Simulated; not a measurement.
# O4Gd2Na2, r2SCAN: a self-consistent calculation at fixed positions

Program: an electronic-structure code (development build), plane waves with its own PAW datasets. The cell is strained, with displaced atoms. It was generated, and needn't be a real material.

## Input

Lengths are in Å, energies in eV and positions fractional. Keys for the starting density, mixing and convergence are left out.

```yaml
crystal:
  lattice:
    - [0.050797, 4.948745, -0.108955]
    - [4.770671, 0.050797, 0.003724]
    - [2.406531, 2.622725, -5.286588]
  atoms:
    - { symbol: O, position: [0.240136, 0.230702, 0.535218] }
    - { symbol: O, position: [0.965503, 0.459771, 0.059279] }
    - { symbol: O, position: [0.546312, 0.053899, 0.912633] }
    - { symbol: O, position: [0.820812, 0.806422, 0.417709] }
    - { symbol: Gd, position: [0.988985, 0.993862, 0.018913] }
    - { symbol: Gd, position: [0.759307, 0.25391, 0.509296] }
    - { symbol: Na, position: [0.511084, 0.503322, 0.996802] }
    - { symbol: Na, position: [0.265623, 0.72735, 0.499967] }
kpoints:
  mp_grid: { grid: [4, 4, 4], shift: [0.5, 0.5, 0.0] }
magnetization:
  spin_polarized: false
scf:
  occupations: { method: gaussian, width: 0.0127 }
  lower_state_search: standard
hamiltonian:
  pseudopotentials: { kind: paw }
  xc: r2scan
basis:
  ecutwfc: 500
```

## Result

- Free energy: -23938.9054 eV per cell, -2992.3632 eV per atom (its zero depends on the PAW datasets)
- Energy extrapolated to zero smearing: -23938.9052 eV per cell
- Valence electrons: 78
- k-points at the start of the run: 32
- Spin: not polarised

Electrons near each atom are the smooth valence density's integral over a sphere (radii in Å: O 0.95, Gd 1.40, Na 1.40). The spheres may overlap, only waves up to 11 Å⁻¹ are summed, and the values aren't ionic charges.

| Atom | Electrons |
|---|---|
| O 1 | 5.61 |
| O 2 | 5.65 |
| O 3 | 5.68 |
| O 4 | 5.71 |
| Gd 5 | 15.88 |
| Gd 6 | 15.88 |
| Na 7 | 8.34 |
| Na 8 | 8.36 |

Long-wave Fourier components of the smooth valence density, as its integral over the cell times exp(-iG·r), in electrons:

| h k l | d, Å | Re | Im |
|---|---|---|---|
| 0 0 1 | 5.230 | -0.44 | -1.38 |
| 1 0 1 | 4.551 | 6.58 | -8.53 |
| 1 0 0 | 4.393 | 8.72 | 9.51 |
| 0 1 0 | 4.344 | 6.82 | -8.76 |
| 0 1 1 | 4.336 | 9.26 | 6.66 |
| 1 1 1 | 3.469 | -0.04 | -0.96 |
| 1 -1 0 | 3.397 | 0.19 | 1.25 |
| 1 1 2 | 2.932 | 16.3 | -4.12 |
| 1 0 2 | 2.913 | 1.19 | -4.00 |
| 1 -1 1 | 2.893 | 17.0 | -4.94 |
| 1 1 0 | 2.852 | 18.1 | 2.94 |
| 0 1 -1 | 2.818 | -1.74 | 0.59 |
| 0 1 2 | 2.812 | -3.97 | -1.06 |
| 1 -1 -1 | 2.807 | 16.6 | 2.19 |

This state isn't known to be the ground state.
